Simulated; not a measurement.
# Ge4N4P2, r2SCAN: a self-consistent calculation at fixed positions

Program: an electronic-structure code (development build), plane waves with its own PAW datasets. The cell is a known structure type with other elements put in, then strained and with its atoms displaced. It was generated, and needn't be a real material.

## Input

Lengths are in Å, energies in eV and positions fractional. Keys for the starting density, mixing and convergence are left out.

```yaml
crystal:
  lattice:
    - [4.831603, 2.966893, 0.038996]
    - [4.864451, -3.02014, 0.033355]
    - [-0.039623, -0.005007, -5.529384]
  atoms:
    - { symbol: Ge, position: [0.346747, 0.015947, 0.657785] }
    - { symbol: Ge, position: [0.668525, 0.982797, 0.173789] }
    - { symbol: Ge, position: [0.958151, 0.686497, 0.664792] }
    - { symbol: Ge, position: [0.03831, 0.345883, 0.155227] }
    - { symbol: "N", position: [0.338236, 0.056554, 0.308874] }
    - { symbol: "N", position: [0.677852, 0.919755, 0.796904] }
    - { symbol: "N", position: [0.942686, 0.668517, 0.310629] }
    - { symbol: "N", position: [0.073799, 0.324423, 0.81641] }
    - { symbol: P, position: [0.261229, 0.758471, 0.744907] }
    - { symbol: P, position: [0.736173, 0.285488, 0.294133] }
kpoints:
  mp_grid: { grid: [4, 4, 3], shift: [0.0, 0.5, 0.5] }
magnetization:
  spin_polarized: false
scf:
  occupations: { method: fermi_dirac }
  lower_state_search: "off"
hamiltonian:
  pseudopotentials: { kind: paw }
  xc: r2scan
basis:
  ecutwfc: 500
```

## Result

- Free energy: -20260.5518 eV per cell, -2026.0552 eV per atom (its zero depends on the PAW datasets)
- Energy extrapolated to zero smearing: -20260.4537 eV per cell
- Valence electrons: 86
- k-points at the start of the run: 24
- Spin: not polarised

Electrons near each atom are the smooth valence density's integral over a sphere (radii in Å: Ge 1.40, N 1.02, P 1.39). The spheres may overlap, only waves up to 11 Å⁻¹ are summed, and the values aren't ionic charges.

| Atom | Electrons |
|---|---|
| Ge 1 | 14.23 |
| Ge 2 | 13.71 |
| Ge 3 | 14.14 |
| Ge 4 | 13.94 |
| N 5 | 4.93 |
| N 6 | 5.10 |
| N 7 | 4.95 |
| N 8 | 4.87 |
| P 9 | 5.53 |
| P 10 | 4.97 |

Long-wave Fourier components of the smooth valence density, as its integral over the cell times exp(-iG·r), in electrons:

| h k l | d, Å | Re | Im |
|---|---|---|---|
| 0 0 1 | 5.529 | -1.75 | -0.02 |
| 0 1 0 | 5.119 | 15.6 | 1.85 |
| 1 0 0 | 5.069 | 13.6 | 0.61 |
| 1 1 0 | 4.847 | -37.1 | 1.18 |
| 0 1 -1 | 3.768 | 13.1 | -11.6 |
| 1 0 -1 | 3.754 | -10.7 | 6.73 |
| 0 1 1 | 3.745 | -17.9 | -8.26 |
| 1 0 1 | 3.719 | 14.2 | 6.56 |
| 1 1 -1 | 3.672 | -2.35 | -0.60 |
| 1 1 1 | 3.619 | 0.52 | 0.37 |
| 1 -1 0 | 2.993 | -17.9 | -0.51 |
| 1 2 0 | 2.857 | -26.4 | 1.09 |
| 2 1 0 | 2.831 | -29.2 | 2.34 |
| 0 0 2 | 2.764 | -29.4 | -23.1 |

This state isn't known to be the ground state.
